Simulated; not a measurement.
# O2N4H4, BLYP: a self-consistent calculation at fixed positions

Program: an electronic-structure code (development build), plane waves with its own PAW datasets. The system is an isolated atom, molecule or cluster in a periodic box.

## Input

Lengths are in Å, energies in eV and positions fractional. Keys for the starting density, mixing and convergence are left out.

```yaml
crystal:
  lattice:
    - [11.553704, 0.0, 0.0]
    - [0.0, 11.75887, 0.0]
    - [0.0, 0.0, 12.054597]
  atoms:
    - { symbol: O, position: [0.610429786, 0.524291718, 0.521904647] }
    - { symbol: "N", position: [0.570754992, 0.440579402, 0.450976001] }
    - { symbol: "N", position: [0.507971826, 0.578285215, 0.555729967] }
    - { symbol: "N", position: [0.430412265, 0.591288447, 0.476742783] }
    - { symbol: O, position: [0.389570214, 0.488370389, 0.446920148] }
    - { symbol: "N", position: [0.46102091, 0.402860028, 0.470086099] }
    - { symbol: H, position: [0.58598255, 0.47429434, 0.373382769] }
    - { symbol: H, position: [0.4699742, 0.547333709, 0.626617231] }
    - { symbol: H, position: [0.473931615, 0.617226922, 0.404445063] }
    - { symbol: H, position: [0.452005195, 0.382773078, 0.544513588] }
kpoints:
  mp_grid: { grid: [1, 1, 1], shift: [0.0, 0.0, 0.0] }
magnetization:
  spin_polarized: false
scf:
  occupations: { method: fermi_dirac }
  lower_state_search: "off"
hamiltonian:
  pseudopotentials: { kind: paw }
  xc: blyp
basis:
  ecutwfc: 420
```

## Result

- Free energy: -2733.2731 eV per cell, -273.3273 eV per atom (its zero depends on the PAW datasets)
- Energy extrapolated to zero smearing: -2733.2731 eV per cell
- Valence electrons: 36
- k-points at the start of the run: 1
- Spin: not polarised

Electrons near each atom are the smooth valence density's integral over a sphere (radii in Å: O 0.95, N 1.02, H 0.66). The spheres may overlap, only waves up to 11 Å⁻¹ are summed, and the values aren't ionic charges.

| Atom | Electrons |
|---|---|
| O 1 | 5.97 |
| N 2 | 5.76 |
| N 3 | 5.82 |
| N 4 | 5.90 |
| O 5 | 6.18 |
| N 6 | 5.95 |
| H 7 | 0.95 |
| H 8 | 0.95 |
| H 9 | 0.92 |
| H 10 | 1.15 |

Long-wave Fourier components of the smooth valence density, as its integral over the cell times exp(-iG·r), in electrons:

| h k l | d, Å | Re | Im |
|---|---|---|---|
| 0 0 1 | 12.055 | -33.3 | -2.84 |
| 0 1 0 | 11.759 | -31.7 | 0.96 |
| 1 0 0 | 11.554 | -30.8 | -1.02 |
| 0 1 1 | 8.417 | 27.7 | 1.72 |
| 0 1 -1 | 8.417 | 31.0 | -3.36 |
| 1 0 1 | 8.341 | 27.1 | 3.12 |
| 1 0 -1 | 8.341 | 29.9 | -1.26 |
| 1 1 0 | 8.241 | 27.3 | -0.30 |
| 1 -1 0 | 8.241 | 26.6 | 1.43 |
| 1 1 1 | 6.803 | -22.4 | -2.12 |
| 1 1 -1 | 6.803 | -28.0 | 2.55 |
| 1 -1 1 | 6.803 | -24.8 | -2.75 |
| 1 -1 -1 | 6.803 | -24.5 | 0.34 |
| 0 0 2 | 6.027 | 26.5 | 4.96 |

This state isn't known to be the ground state.
